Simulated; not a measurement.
# FeMnAuCo, revPBE: a self-consistent calculation at fixed positions

Program: an electronic-structure code (development build), plane waves with its own PAW datasets. The cell is a known structure type with other elements put in, at an estimated volume, with no exact symmetry. It was generated, and needn't be a real material.

## Input

Lengths are in Å, energies in eV and positions fractional. Keys for the starting density, mixing and convergence are left out.

```yaml
crystal:
  lattice:
    - [3.87111243, -0.01584435, 0.0674343]
    - [-0.03746137, 3.8832576, 0.2700427]
    - [0.03277449, 0.0907498, 3.91231808]
  atoms:
    - { symbol: Fe, position: [0.003289266, 0.000614548, 0.009150869], spin: 2.55, spin_axis: [-0.72501, 0.61822, -0.30358] }
    - { symbol: Mn, position: [0.99739259, 0.50461927, 0.489054434], spin: 2.87, spin_axis: [-0.41976, 0.81132, 0.40689] }
    - { symbol: Au, position: [0.495661357, 0.007665929, 0.502887524] }
    - { symbol: Co, position: [0.487859377, 0.499643684, 0.003490102], spin: 1.91, spin_axis: [0.15214, 0.48905, 0.85888] }
kpoints:
  mp_grid: { grid: [5, 5, 5], shift: [0.5, 0.5, 0.0] }
magnetization:
  noncollinear: true
  spin_orbit: false
scf:
  occupations: { method: fermi_dirac }
hamiltonian:
  pseudopotentials: { kind: paw }
  xc: revpbe
basis:
  ecutwfc: 420
```

## Result

The moments were held by a constraint that the input above leaves out: spin_locking {"lock_directions": true}.

- Free energy: -26674.3232 eV per cell, -6668.5808 eV per atom (its zero depends on the PAW datasets)
- Energy extrapolated to zero smearing: -26674.2337 eV per cell
- Valence electrons: 67
- k-points at the start of the run: 125
- Spin: spinor wavefunctions
- Total spin moment of the cell: about (-3.4, 5.4, 1.8) μB

Electrons near each atom are the smooth valence density's integral over a sphere (radii in Å: Fe 1.40, Mn 1.40, Au 1.40, Co 1.39). The spheres may overlap, only waves up to 11 Å⁻¹ are summed, and the values aren't ionic charges. The spin moments are the program's own, under a smooth weight round each atom that overlaps its neighbours', so an atom can show some of a neighbour's spin and they needn't add up to the total.

| Atom | Electrons | Spin moment (x, y, z), μB |
|---|---|---|
| Fe 1 | 15.42 | -1.98, 1.70, -0.82 |
| Mn 2 | 14.30 | -1.36, 2.63, 1.31 |
| Au 3 | 18.02 | -0.07, 0.10, 0.03 |
| Co 4 | 16.50 | 0.21, 0.73, 1.26 |

Long-wave Fourier components of the smooth valence density, as its integral over the cell times exp(-iG·r), in electrons:

| h k l | d, Å | Re | Im |
|---|---|---|---|
| 0 0 1 | 3.895 | 1.03 | -1.62 |
| 0 1 0 | 3.876 | 1.02 | -0.41 |
| 1 0 0 | 3.870 | -3.32 | -1.53 |
| 0 1 1 | 2.885 | -2.36 | 0.72 |
| 1 0 1 | 2.783 | -0.15 | -2.26 |
| 1 -1 0 | 2.759 | 2.22 | -0.55 |
| 1 1 0 | 2.718 | 2.23 | 1.03 |
| 1 0 -1 | 2.709 | -0.23 | 0.22 |
| 0 1 -1 | 2.628 | -2.05 | -0.34 |
| 1 1 1 | 2.323 | 37.6 | -0.04 |
| 1 -1 -1 | 2.303 | 37.3 | 2.02 |
| 1 -1 1 | 2.204 | 35.7 | 1.26 |
| 1 1 -1 | 2.146 | 34.7 | 0.64 |
| 0 0 2 | 1.948 | 31.3 | -0.59 |
